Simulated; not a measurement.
# Al2N6Ti8, a composed functional: a self-consistent calculation at fixed positions

Program: an electronic-structure code (development build), plane waves with its own PAW datasets. The cell is strained, with displaced atoms. It was generated, and needn't be a real material.

## Input

Lengths are in Å, energies in eV and positions fractional. Keys for the starting density, mixing and convergence are left out.

```yaml
crystal:
  lattice:
    - [1.585577, 2.664994, 0.060402]
    - [-1.547807, 2.643187, 0.0174]
    - [0.336363, 0.351362, 23.637434]
  atoms:
    - { symbol: Al, position: [0.297722, 0.352217, 0.254151] }
    - { symbol: Al, position: [0.698645, 0.649029, 0.748725] }
    - { symbol: "N", position: [0.984086, 0.986255, 0.999706] }
    - { symbol: "N", position: [0.967104, 0.992789, 0.501868] }
    - { symbol: Ti, position: [0.005417, 0.997907, 0.155811] }
    - { symbol: Ti, position: [0.981116, 0.030975, 0.651555] }
    - { symbol: Ti, position: [0.99075, 0.030189, 0.347943] }
    - { symbol: Ti, position: [0.000745, 0.000507, 0.846242] }
    - { symbol: Ti, position: [0.316685, 0.353056, 0.05479] }
    - { symbol: Ti, position: [0.671592, 0.667568, 0.557515] }
    - { symbol: Ti, position: [0.334388, 0.407565, 0.437631] }
    - { symbol: Ti, position: [0.613175, 0.688412, 0.946984] }
    - { symbol: "N", position: [0.637242, 0.674107, 0.104406] }
    - { symbol: "N", position: [0.395504, 0.299506, 0.600154] }
    - { symbol: "N", position: [0.680644, 0.677189, 0.394445] }
    - { symbol: "N", position: [0.30297, 0.385385, 0.899641] }
kpoints:
  mp_grid: { grid: [7, 7, 1], shift: [0.5, 0.0, 0.5] }
magnetization:
  spin_polarized: false
scf:
  occupations: { method: fermi_dirac, width: 0.0474 }
  lower_state_search: "off"
hamiltonian:
  pseudopotentials: { kind: paw }
  xc: { exchange: slater, correlation: pbe }
basis:
  ecutwfc: 420
```

## Result

- Free energy: -22647.9005 eV per cell, -1415.4938 eV per atom (its zero depends on the PAW datasets)
- Energy extrapolated to zero smearing: -22647.8821 eV per cell
- Valence electrons: 132
- k-points at the start of the run: 25
- Spin: not polarised

Electrons near each atom are the smooth valence density's integral over a sphere (radii in Å: Al 1.40, N 1.02, Ti 1.40). The spheres may overlap, only waves up to 11 Å⁻¹ are summed, and the values aren't ionic charges.

| Atom | Electrons |
|---|---|
| Al 1 | 2.03 |
| Al 2 | 2.00 |
| N 3 | 4.84 |
| N 4 | 4.74 |
| Ti 5 | 11.10 |
| Ti 6 | 11.19 |
| Ti 7 | 11.38 |
| Ti 8 | 11.06 |
| Ti 9 | 11.38 |
| Ti 10 | 11.67 |
| Ti 11 | 11.55 |
| Ti 12 | 11.52 |
| N 13 | 4.88 |
| N 14 | 5.00 |
| N 15 | 5.04 |
| N 16 | 4.90 |

Long-wave Fourier components of the smooth valence density, as its integral over the cell times exp(-iG·r), in electrons:

| h k l | d, Å | Re | Im |
|---|---|---|---|
| 0 0 1 | 23.623 | -0.13 | -0.74 |
| 0 0 2 | 11.812 | 28.4 | 0.42 |
| 0 0 3 | 7.874 | 2.21 | 0.38 |
| 0 0 4 | 5.906 | -27.7 | -0.19 |
| 0 0 5 | 4.725 | 4.97 | 1.98 |
| 0 0 6 | 3.937 | 5.75 | -1.49 |
| 0 0 7 | 3.375 | 1.48 | 1.80 |
| 0 0 8 | 2.953 | -9.79 | -1.39 |
| 1 0 0 | 2.713 | 11.4 | 0.58 |
| 1 0 1 | 2.708 | -3.67 | -4.80 |
| 1 0 -1 | 2.684 | 2.07 | -3.49 |
| 0 1 0 | 2.682 | 10.6 | 1.48 |
| 1 0 2 | 2.667 | -13.3 | -0.10 |
| 0 1 -1 | 2.667 | 2.14 | -0.08 |

This state isn't known to be the ground state.
